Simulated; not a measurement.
# Na2Ga2O6, PBE: a self-consistent calculation at fixed positions

Program: an electronic-structure code (development build), plane waves with its own PAW datasets. The cell is a known structure type with other elements put in, at an estimated volume. It was generated, and needn't be a real material.

## Input

Lengths are in Å, energies in eV and positions fractional. Keys for the starting density, mixing and convergence are left out.

```yaml
crystal:
  lattice:
    - [2.550951, 4.418375, 0.0]
    - [-2.550951, 4.418375, 0.0]
    - [0.0, -2.94558, 5.111208]
  atoms:
    - { symbol: Na, position: [0.6391, 0.6391, 0.9173] }
    - { symbol: Na, position: [0.3609, 0.3609, 0.0827] }
    - { symbol: Ga, position: [0.83904, 0.83904, 0.51712] }
    - { symbol: Ga, position: [0.16096, 0.16096, 0.48288] }
    - { symbol: O, position: [0.8099, 0.0413, 0.2914] }
    - { symbol: O, position: [0.4402, 0.8099, 0.2914] }
    - { symbol: O, position: [0.0413, 0.4402, 0.2914] }
    - { symbol: O, position: [0.1901, 0.9587, 0.7086] }
    - { symbol: O, position: [0.5598, 0.1901, 0.7086] }
    - { symbol: O, position: [0.9587, 0.5598, 0.7086] }
kpoints:
  mp_grid: { grid: [4, 4, 4], shift: [0.0, 0.0, 0.5] }
magnetization:
  spin_polarized: false
scf:
  occupations: { method: gaussian, width: 0.1861 }
  lower_state_search: "off"
hamiltonian:
  pseudopotentials: { kind: paw }
  xc: pbe
basis:
  ecutwfc: 420
```

## Result

- Free energy: -13937.3781 eV per cell, -1393.7378 eV per atom (its zero depends on the PAW datasets)
- Energy extrapolated to zero smearing: -13937.1929 eV per cell
- Valence electrons: 80
- k-points at the start of the run: 12
- Spin: not polarised

Electrons near each atom are the smooth valence density's integral over a sphere (radii in Å: Na 1.40, Ga 1.40, O 0.95). The spheres may overlap, only waves up to 11 Å⁻¹ are summed, and the values aren't ionic charges.

| Atom | Electrons |
|---|---|
| Na 1 | 8.52 |
| Na 2 | 8.52 |
| Ga 3 | 13.51 |
| Ga 4 | 13.51 |
| O 5 | 5.58 |
| O 6 | 5.58 |
| O 7 | 5.58 |
| O 8 | 5.58 |
| O 9 | 5.58 |
| O 10 | 5.58 |

Long-wave Fourier components of the smooth valence density, as its integral over the cell times exp(-iG·r), in electrons:

| h k l | d, Å | Re | Im |
|---|---|---|---|
| 0 0 1 | 5.111 | -16.7 | 0.00 |
| 0 1 0 | 4.246 | 5.62 | 0.00 |
| 1 1 -1 | 4.246 | 5.62 | 0.00 |
| 1 0 0 | 4.246 | 5.62 | 0.00 |
| 0 1 -1 | 3.828 | -15.3 | 0.00 |
| 1 1 0 | 3.828 | -15.3 | 0.00 |
| 1 0 -1 | 3.828 | -15.3 | 0.00 |
| 0 1 1 | 2.896 | -21.5 | 0.00 |
| 1 1 -2 | 2.896 | -21.5 | 0.00 |
| 1 0 1 | 2.896 | -21.5 | 0.00 |
| 0 0 2 | 2.556 | 1.92 | 0.00 |
| 1 2 -1 | 2.551 | 18.0 | 0.00 |
| 1 -1 0 | 2.551 | 18.0 | 0.00 |
| 2 1 -1 | 2.551 | 18.0 | 0.00 |

This state isn't known to be the ground state.
